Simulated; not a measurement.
# Fe4P4O12, PBE +U: a self-consistent calculation at fixed positions

Program: an electronic-structure code (development build), plane waves with its own PAW datasets. The cell is a known structure type with other elements put in, at an estimated volume. It was generated, and needn't be a real material.

## Input

Lengths are in Å, energies in eV and positions fractional. Keys for the starting density, mixing and convergence are left out.

```yaml
crystal:
  lattice:
    - [2.3592169, 4.08628552, 0.0]
    - [-2.3592169, 1.36209854, 4.52577463]
    - [4.7184338, -2.72418698, 4.52577463]
  atoms:
    - { symbol: Fe, position: [0.0, 0.0, 0.0], spin: 4.0 }
    - { symbol: Fe, position: [0.5, 0.5, 0.5], spin: 4.0 }
    - { symbol: Fe, position: [0.0, 0.0, 0.5], spin: 4.0 }
    - { symbol: Fe, position: [0.5, 0.5, 0.0], spin: 4.0 }
    - { symbol: P, position: [0.0, 0.5, 0.25] }
    - { symbol: P, position: [0.5, 0.0, 0.75] }
    - { symbol: P, position: [0.0, 0.5, 0.75] }
    - { symbol: P, position: [0.5, 0.0, 0.25] }
    - { symbol: O, position: [0.14505, 0.35495, 0.39505] }
    - { symbol: O, position: [0.64505, 0.85495, 0.89505] }
    - { symbol: O, position: [0.14505, 0.64505, 0.10495] }
    - { symbol: O, position: [0.64505, 0.14505, 0.60495] }
    - { symbol: O, position: [0.2099, 0.0, 0.75] }
    - { symbol: O, position: [0.7099, 0.5, 0.25] }
    - { symbol: O, position: [0.35495, 0.14505, 0.10495] }
    - { symbol: O, position: [0.85495, 0.64505, 0.60495] }
    - { symbol: O, position: [0.35495, 0.85495, 0.39505] }
    - { symbol: O, position: [0.85495, 0.35495, 0.89505] }
    - { symbol: O, position: [0.2901, 0.5, 0.75] }
    - { symbol: O, position: [0.7901, 0.0, 0.25] }
kpoints:
  mp_grid: { grid: [4, 4, 3], shift: [0.0, 0.0, 0.0] }
magnetization:
  spin_polarized: true
scf:
  occupations: { method: methfessel_paxton, width: 0.0689 }
  lower_state_search: full
hamiltonian:
  pseudopotentials: { kind: paw }
  xc: pbe
  hubbard:
    projectors: all-electron-ortho-atomic
    sites: [{ species: Fe, l: d, u: 6.73, j: 0.57 }]
total_charge: 1
basis:
  ecutwfc: 420
```

## Result

- Free energy: -27741.2044 eV per cell, -1387.0602 eV per atom (its zero depends on the PAW datasets)
- Energy extrapolated to zero smearing: -27741.2044 eV per cell
- Valence electrons: 155
- k-points at the start of the run: 26 (the crystal's symmetry wasn't imposed)
- Spin: collinear
- Total spin moment of the cell: about 1.0 μB

Electrons near each atom are the smooth valence density's integral over a sphere (radii in Å: Fe 1.40, P 1.39, O 0.95). The spheres may overlap, only waves up to 11 Å⁻¹ are summed, and the values aren't ionic charges. The spin moments are the program's own, from other spheres that don't overlap.

| Atom | Electrons | Spin moment, μB |
|---|---|---|
| Fe 1 | 15.83 | 3.40 |
| Fe 2 | 16.19 | 2.55 |
| Fe 3 | 16.20 | -2.54 |
| Fe 4 | 16.21 | -2.53 |
| P 5 | 11.27 | 0.00 |
| P 6 | 11.25 | 0.00 |
| P 7 | 11.27 | 0.00 |
| P 8 | 11.25 | 0.00 |
| O 9 | 6.14 | 0.00 |
| O 10 | 6.15 | 0.01 |
| O 11 | 6.15 | 0.01 |
| O 12 | 6.13 | 0.00 |
| O 13 | 6.15 | 0.01 |
| O 14 | 6.14 | 0.00 |
| O 15 | 6.15 | 0.01 |
| O 16 | 6.14 | 0.00 |
| O 17 | 6.13 | 0.00 |
| O 18 | 6.15 | 0.01 |
| O 19 | 6.14 | 0.00 |
| O 20 | 6.15 | 0.01 |

Long-wave Fourier components of the smooth valence density, as its integral over the cell times exp(-iG·r), in electrons:

| h k l | d, Å | Re | Im |
|---|---|---|---|
| 0 0 1 | 7.002 | -0.22 | 0.00 |
| 0 1 0 | 5.222 | -0.27 | 0.00 |
| 1 0 0 | 4.718 | -0.29 | 0.00 |
| 0 1 1 | 4.526 | -0.26 | 0.00 |
| 1 0 -1 | 3.913 | -0.29 | 0.00 |
| 1 0 1 | 3.913 | -0.33 | 0.00 |
| 0 1 -1 | 3.913 | -0.31 | 0.00 |
| 1 1 0 | 3.501 | 31.4 | 0.00 |
| 0 0 2 | 3.501 | 31.5 | 0.00 |
| 1 -1 0 | 3.501 | 31.4 | 0.00 |
| 1 1 1 | 3.266 | -0.34 | 0.00 |
| 1 -1 -1 | 3.266 | -0.36 | 0.00 |
| 0 1 2 | 3.135 | -0.28 | 0.00 |
| 1 1 -1 | 3.012 | -0.11 | 0.00 |

This state isn't known to be the ground state.
